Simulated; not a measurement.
# BaTiO3, LC-ωPBE: a self-consistent calculation at fixed positions

Program: an electronic-structure code (development build), plane waves with its own PAW datasets. The cell matches entry 2100859 of the Crystallography Open Database, at 0.995 times its volume per atom.

## Input

Lengths are in Å, energies in eV and positions fractional. Keys for the starting density, mixing and convergence are left out.

```yaml
crystal:
  lattice:
    - [3.99361524, 0.0, 0.0]
    - [0.0, 3.99361524, 0.0]
    - [0.0, 0.0, 4.0117871]
  atoms:
    - { symbol: Ba, position: [0.0, 0.0, 0.0], spin: 0.0 }
    - { symbol: Ti, position: [0.5, 0.5, 0.49], spin: 1.0 }
    - { symbol: O, position: [0.5, 0.5, 0.019], spin: 0.0 }
    - { symbol: O, position: [0.5, 0.0, 0.517], spin: 0.0 }
    - { symbol: O, position: [0.0, 0.5, 0.517], spin: 0.0 }
kpoints:
  mp_grid: { grid: [3, 3, 3], shift: [0, 0, 0] }
magnetization:
  spin_polarized: true
scf:
  occupations: { method: fermi_dirac }
hamiltonian:
  pseudopotentials: { kind: paw }
  xc: lc_wpbe
basis:
  ecutwfc: 420
```

## Result

The hybrid ran on the mesh above. Its free energy and density were then corrected to a 5×5×5 mesh, by adding the change that a PBE run showed between the two meshes.

- Free energy: -10160.5265 eV per cell, -2032.1053 eV per atom (its zero depends on the PAW datasets)
- Valence electrons: 40
- k-points at the start of the run: 6
- Spin: collinear, with every site's spin moment under 0.01 μB

Electrons near each atom are the smooth valence density's integral over a sphere (radii in Å: Ba 1.40, Ti 1.40, O 0.95). The spheres may overlap, only waves up to 11 Å⁻¹ are summed, and the values aren't ionic charges.

| Atom | Electrons |
|---|---|
| Ba 1 | 7.41 |
| Ti 2 | 11.62 |
| O 3 | 5.76 |
| O 4 | 5.76 |
| O 5 | 5.76 |

Long-wave Fourier components of the smooth valence density, as its integral over the cell times exp(-iG·r), in electrons:

| h k l | d, Å | Re | Im |
|---|---|---|---|
| 0 0 1 | 4.012 | -8.44 | -0.07 |
| 0 1 0 | 3.994 | -8.45 | 0.00 |
| 1 0 0 | 3.994 | -8.45 | 0.00 |
| 0 1 1 | 2.830 | 5.40 | 0.97 |
| 0 1 -1 | 2.830 | 5.40 | -0.97 |
| 1 0 1 | 2.830 | 5.40 | 0.97 |
| 1 0 -1 | 2.830 | 5.40 | -0.97 |
| 1 1 0 | 2.824 | 5.35 | 0.00 |
| 1 -1 0 | 2.824 | 5.35 | 0.00 |
| 1 1 1 | 2.309 | 7.13 | -1.59 |
| 1 1 -1 | 2.309 | 7.13 | 1.59 |
| 1 -1 1 | 2.309 | 7.13 | -1.59 |
| 1 -1 -1 | 2.309 | 7.13 | 1.59 |
| 0 0 2 | 2.006 | 14.6 | -1.47 |

This state isn't known to be the ground state. A hybrid can settle in a wrong state on a partly filled d or f shell, so these values are doubtful.
